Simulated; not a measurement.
# RuSr, PBE: a self-consistent calculation at fixed positions

Program: an electronic-structure code (development build), plane waves with its own PAW datasets. The cell is a known structure type with other elements put in, then strained and with its atoms displaced. It was generated, and needn't be a real material.

## Input

Lengths are in Å, energies in eV and positions fractional. Keys for the starting density, mixing and convergence are left out.

```yaml
crystal:
  lattice:
    - [3.532155, -0.017128, 0.009438]
    - [-0.017128, 3.509699, 0.012309]
    - [0.009438, 0.012309, 3.527213]
  atoms:
    - { symbol: Ru, position: [0.490795, 0.468221, 0.505276] }
    - { symbol: Sr, position: [0.941275, 0.99844, 0.037431] }
kpoints:
  mp_grid: { grid: [5, 5, 5], shift: [0.0, 0.0, 0.0] }
magnetization:
  spin_polarized: false
scf:
  occupations: { method: cold, width: 0.0869 }
  lower_state_search: "off"
hamiltonian:
  pseudopotentials: { kind: paw }
  xc: pbe
basis:
  ecutwfc: 420
```

## Result

- Free energy: -9420.8962 eV per cell, -4710.4481 eV per atom (its zero depends on the PAW datasets)
- Energy extrapolated to zero smearing: -9420.8972 eV per cell
- Valence electrons: 26
- k-points at the start of the run: 63
- Spin: not polarised

Electrons near each atom are the smooth valence density's integral over a sphere (radii in Å: Ru 1.40, Sr 1.40). The spheres may overlap, only waves up to 11 Å⁻¹ are summed, and the values aren't ionic charges.

| Atom | Electrons |
|---|---|
| Ru 1 | 14.99 |
| Sr 2 | 8.32 |

Long-wave Fourier components of the smooth valence density, as its integral over the cell times exp(-iG·r), in electrons:

| h k l | d, Å | Re | Im |
|---|---|---|---|
| 1 0 0 | 3.532 | -5.87 | 1.37 |
| 0 0 1 | 3.527 | -5.65 | -0.93 |
| 0 1 0 | 3.510 | -5.28 | -2.13 |
| 1 0 1 | 2.502 | 11.6 | 0.67 |
| 1 -1 0 | 2.502 | 11.3 | 0.11 |
| 0 1 1 | 2.497 | 11.4 | 0.54 |
| 1 0 -1 | 2.489 | 10.9 | 2.73 |
| 0 1 -1 | 2.479 | 11.1 | 2.69 |
| 1 1 0 | 2.478 | 11.0 | 3.32 |
| 1 -1 -1 | 2.042 | -3.97 | 2.04 |
| 1 -1 1 | 2.039 | -3.52 | 1.35 |
| 1 1 1 | 2.036 | -3.46 | -0.99 |
| 1 1 -1 | 2.019 | -3.74 | -0.33 |
| 2 0 0 | 1.766 | 5.67 | 1.57 |

This state isn't known to be the ground state.
